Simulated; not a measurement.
# Cs8Si4P8, a composed functional: a self-consistent calculation at fixed positions

Program: an electronic-structure code (development build), plane waves with its own PAW datasets. The cell is a slab in vacuum. It was generated, and needn't be a real material.

## Input

Lengths are in Å, energies in eV and positions fractional. Keys for the starting density, mixing and convergence are left out.

```yaml
crystal:
  lattice:
    - [8.533104, 0.0, 0.0]
    - [3.229233, 8.069822, 0.0]
    - [0.0, 0.0, 25.21742239]
  atoms:
    - { symbol: Cs, position: [0.342837, 0.376544, 0.46636502] }
    - { symbol: Cs, position: [0.727504, 0.985608, 0.66293145] }
    - { symbol: Cs, position: [0.046839, 0.259541, 0.33935531] }
    - { symbol: Cs, position: [0.443628, 0.867407, 0.53171861] }
    - { symbol: Cs, position: [0.925523, 0.757075, 0.43508832] }
    - { symbol: Cs, position: [0.330735, 0.377786, 0.62582844] }
    - { symbol: Cs, position: [0.434038, 0.863474, 0.37675506] }
    - { symbol: Cs, position: [0.833433, 0.470559, 0.56167028] }
    - { symbol: Si, position: [0.779945, 0.212564, 0.45325209] }
    - { symbol: Si, position: [0.173287, 0.848487, 0.64407932] }
    - { symbol: Si, position: [0.597988, 0.406074, 0.35666925] }
    - { symbol: Si, position: [0.989713, 0.005354, 0.54811048] }
    - { symbol: P, position: [0.073596, 0.106362, 0.4763109] }
    - { symbol: P, position: [0.456969, 0.729212, 0.65535235] }
    - { symbol: P, position: [0.317969, 0.494019, 0.33706855] }
    - { symbol: P, position: [0.705135, 0.124431, 0.53085178] }
    - { symbol: P, position: [0.671424, 0.498464, 0.42827124] }
    - { symbol: P, position: [0.068169, 0.104722, 0.61986048] }
    - { symbol: P, position: [0.698738, 0.123181, 0.3733628] }
    - { symbol: P, position: [0.094746, 0.744181, 0.56561704] }
kpoints:
  mp_grid: { grid: [3, 3, 1], shift: [0.0, 0.5, 0.0] }
magnetization:
  spin_polarized: false
scf:
  occupations: { method: gaussian, width: 0.0237 }
  lower_state_search: "off"
hamiltonian:
  pseudopotentials: { kind: paw }
  xc:
    exchange: { pbe: { weight: 1.0, kappa: 1.109, mu: 0.1897 } }
    correlation: { pbe: { weight: 1.0, beta: 0.0738 } }
efield:
  axis: 3
  dipole_correction: true
  amplitude: -0.277
basis:
  ecutwfc: 420
```

## Result

- Free energy: -53682.4152 eV per cell, -2684.1208 eV per atom (its zero depends on the PAW datasets)
- Energy extrapolated to zero smearing: -53682.4152 eV per cell
- Valence electrons: 128
- k-points at the start of the run: 5
- Spin: not polarised

Electrons near each atom are the smooth valence density's integral over a sphere (radii in Å: Cs 1.40, Si 1.40, P 1.39). The spheres may overlap, only waves up to 11 Å⁻¹ are summed, and the values aren't ionic charges.

| Atom | Electrons |
|---|---|
| Cs 1 | 6.72 |
| Cs 2 | 6.69 |
| Cs 3 | 6.69 |
| Cs 4 | 6.71 |
| Cs 5 | 6.70 |
| Cs 6 | 6.69 |
| Cs 7 | 6.70 |
| Cs 8 | 6.70 |
| Si 9 | 3.47 |
| Si 10 | 3.49 |
| Si 11 | 3.51 |
| Si 12 | 3.89 |
| P 13 | 4.55 |
| P 14 | 4.31 |
| P 15 | 4.28 |
| P 16 | 4.59 |
| P 17 | 4.63 |
| P 18 | 4.70 |
| P 19 | 4.46 |
| P 20 | 4.63 |

Long-wave Fourier components of the smooth valence density, as its integral over the cell times exp(-iG·r), in electrons:

| h k l | d, Å | Re | Im |
|---|---|---|---|
| 0 0 1 | 25.217 | -98.9 | -0.12 |
| 0 0 2 | 12.609 | 35.5 | 0.00 |
| 0 0 3 | 8.406 | 14.5 | 0.41 |
| 0 1 0 | 8.070 | 6.05 | -5.29 |
| 1 0 0 | 7.922 | -1.75 | -0.22 |
| 0 1 1 | 7.686 | -12.9 | 12.2 |
| 0 1 -1 | 7.686 | 3.86 | -5.07 |
| 1 0 1 | 7.558 | 0.34 | -0.31 |
| 1 0 -1 | 7.558 | -0.96 | -2.37 |
| 1 1 0 | 7.131 | 11.3 | 0.06 |
| 1 1 1 | 6.862 | -13.2 | 1.39 |
| 1 1 -1 | 6.862 | -4.16 | -0.67 |
| 0 1 2 | 6.797 | 9.14 | -8.49 |
| 0 1 -2 | 6.797 | -6.57 | 8.45 |

This state isn't known to be the ground state.
